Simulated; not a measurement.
# Ca4Cl4F3, a composed functional: a self-consistent calculation at fixed positions

Program: an electronic-structure code (development build), plane waves with its own PAW datasets. The cell is a crystal's, with a point defect. It was generated, and needn't be a real material.

## Input

Lengths are in Å, energies in eV and positions fractional. Keys for the starting density, mixing and convergence are left out.

```yaml
crystal:
  lattice:
    - [7.967048, -0.001524, -0.004461]
    - [-0.000762, 3.981833, 0.007166]
    - [-0.003906, 0.012546, 6.975376]
  atoms:
    - { symbol: Ca, position: [0.123743, 0.253363, 0.18504] }
    - { symbol: Ca, position: [0.643022, 0.257724, 0.173501] }
    - { symbol: Ca, position: [0.414575, 0.759382, 0.829558] }
    - { symbol: Ca, position: [0.881626, 0.761847, 0.760302] }
    - { symbol: Cl, position: [0.158664, 0.30922, 0.594118] }
    - { symbol: Cl, position: [0.62, 0.282557, 0.655191] }
    - { symbol: Cl, position: [0.355319, 0.742033, 0.358967] }
    - { symbol: Cl, position: [0.875263, 0.759428, 0.36412] }
    - { symbol: F, position: [0.882645, 0.28604, 0.016063] }
    - { symbol: F, position: [0.135086, 0.757388, 0.989933] }
    - { symbol: F, position: [0.636196, 0.740826, 0.985317] }
kpoints:
  mp_grid: { grid: [3, 5, 3], shift: [0.0, 0.5, 0.5] }
magnetization:
  spin_polarized: false
scf:
  occupations: { method: fermi_dirac }
  lower_state_search: "off"
hamiltonian:
  pseudopotentials: { kind: paw }
  xc: { exchange: r2scan, correlation: pbe }
total_charge: 2
basis:
  ecutwfc: 500
```

## Result

- Free energy: -14087.0349 eV per cell, -1280.6395 eV per atom (its zero depends on the PAW datasets)
- Energy extrapolated to zero smearing: -14086.9246 eV per cell
- Valence electrons: 87
- k-points at the start of the run: 23
- Spin: not polarised

Electrons near each atom are the smooth valence density's integral over a sphere (radii in Å: Ca 1.40, Cl 1.28, F 0.96). The spheres may overlap, only waves up to 11 Å⁻¹ are summed, and the values aren't ionic charges.

| Atom | Electrons |
|---|---|
| Ca 1 | 8.30 |
| Ca 2 | 8.29 |
| Ca 3 | 8.37 |
| Ca 4 | 8.19 |
| Cl 5 | 6.07 |
| Cl 6 | 6.21 |
| Cl 7 | 6.09 |
| Cl 8 | 6.18 |
| F 9 | 6.75 |
| F 10 | 6.72 |
| F 11 | 6.78 |

Long-wave Fourier components of the smooth valence density, as its integral over the cell times exp(-iG·r), in electrons:

| h k l | d, Å | Re | Im |
|---|---|---|---|
| 1 0 0 | 7.967 | 4.37 | 5.43 |
| 0 0 1 | 6.975 | 15.5 | 0.06 |
| 1 0 -1 | 5.251 | 3.69 | 9.25 |
| 1 0 1 | 5.245 | -0.53 | 1.79 |
| 2 0 0 | 3.983 | -1.51 | -6.70 |
| 0 1 0 | 3.982 | -3.73 | 6.91 |
| 1 -1 0 | 3.562 | -3.70 | 4.03 |
| 1 1 0 | 3.561 | 3.00 | -4.74 |
| 0 0 2 | 3.488 | -1.29 | -2.46 |
| 0 1 1 | 3.463 | -12.0 | 4.04 |
| 2 0 -1 | 3.461 | 10.1 | -12.2 |
| 2 0 1 | 3.458 | -6.80 | -3.89 |
| 0 1 -1 | 3.453 | 12.5 | 4.69 |
| 1 0 -2 | 3.196 | 0.93 | 3.61 |

This state isn't known to be the ground state.
